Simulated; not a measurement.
# Cr2Cu2, a composed functional: a self-consistent calculation at fixed positions

Program: an electronic-structure code (development build), plane waves with its own PAW datasets. The cell is a known structure type with other elements put in, at an estimated volume. It was generated, and needn't be a real material.

## Input

Lengths are in Å, energies in eV and positions fractional. Keys for the starting density, mixing and convergence are left out.

```yaml
crystal:
  lattice:
    - [3.23428564, 0.0, 0.0]
    - [1.61714232, -4.5599046, 0.0]
    - [0.0, 0.0, -3.70651054]
  atoms:
    - { symbol: Cr, position: [0.392, 0.216, 0.75], spin: 3.0 }
    - { symbol: Cr, position: [0.608, 0.784, 0.25], spin: -3.0 }
    - { symbol: Cu, position: [0.1333, 0.7334, 0.75], spin: 1.0 }
    - { symbol: Cu, position: [0.8667, 0.2666, 0.25], spin: -1.0 }
kpoints:
  mp_grid: { grid: [6, 4, 5], shift: [0, 0, 0] }
magnetization:
  spin_polarized: true
scf:
  occupations: { method: fermi_dirac }
hamiltonian:
  pseudopotentials: { kind: paw }
  xc: { preset: r2scan0, exx: 0.327 }
basis:
  ecutwfc: 500
```

## Result

- Free energy: -20016.2497 eV per cell, -5004.0624 eV per atom (its zero depends on the PAW datasets)
- Energy extrapolated to zero smearing: -20016.2475 eV per cell
- Valence electrons: 66
- k-points at the start of the run: 42
- Spin: collinear
- Total spin moment of the cell: about 0.0 μB

Electrons near each atom are the smooth valence density's integral over a sphere (radii in Å: Cr 1.40, Cu 1.40). The spheres may overlap, only waves up to 11 Å⁻¹ are summed, and the values aren't ionic charges. The spin moments are the program's own, from other spheres that don't overlap.

| Atom | Electrons | Spin moment, μB |
|---|---|---|
| Cr 1 | 13.36 | 3.63 |
| Cr 2 | 13.36 | -3.64 |
| Cu 3 | 18.88 | -0.05 |
| Cu 4 | 18.88 | 0.05 |

Long-wave Fourier components of the smooth valence density, as its integral over the cell times exp(-iG·r), in electrons:

| h k l | d, Å | Re | Im |
|---|---|---|---|
| 0 1 0 | 4.560 | 1.41 | 0.00 |
| 1 0 0 | 3.048 | 4.86 | 0.00 |
| 1 1 0 | 3.048 | 4.87 | 0.00 |
| 0 1 1 | 2.876 | -10.7 | 0.00 |
| 0 1 -1 | 2.876 | 10.7 | 0.00 |
| 1 0 1 | 2.354 | 28.9 | 0.00 |
| 1 0 -1 | 2.354 | -28.9 | 0.00 |
| 1 1 1 | 2.354 | -28.9 | 0.00 |
| 1 1 -1 | 2.354 | 28.9 | 0.00 |
| 0 2 0 | 2.280 | -38.4 | 0.00 |
| 1 2 0 | 2.215 | -13.3 | 0.00 |
| 1 -1 0 | 2.215 | -13.3 | 0.00 |
| 0 2 1 | 1.942 | 9.98 | 0.00 |
| 0 2 -1 | 1.942 | -9.98 | 0.00 |

This state isn't known to be the ground state.
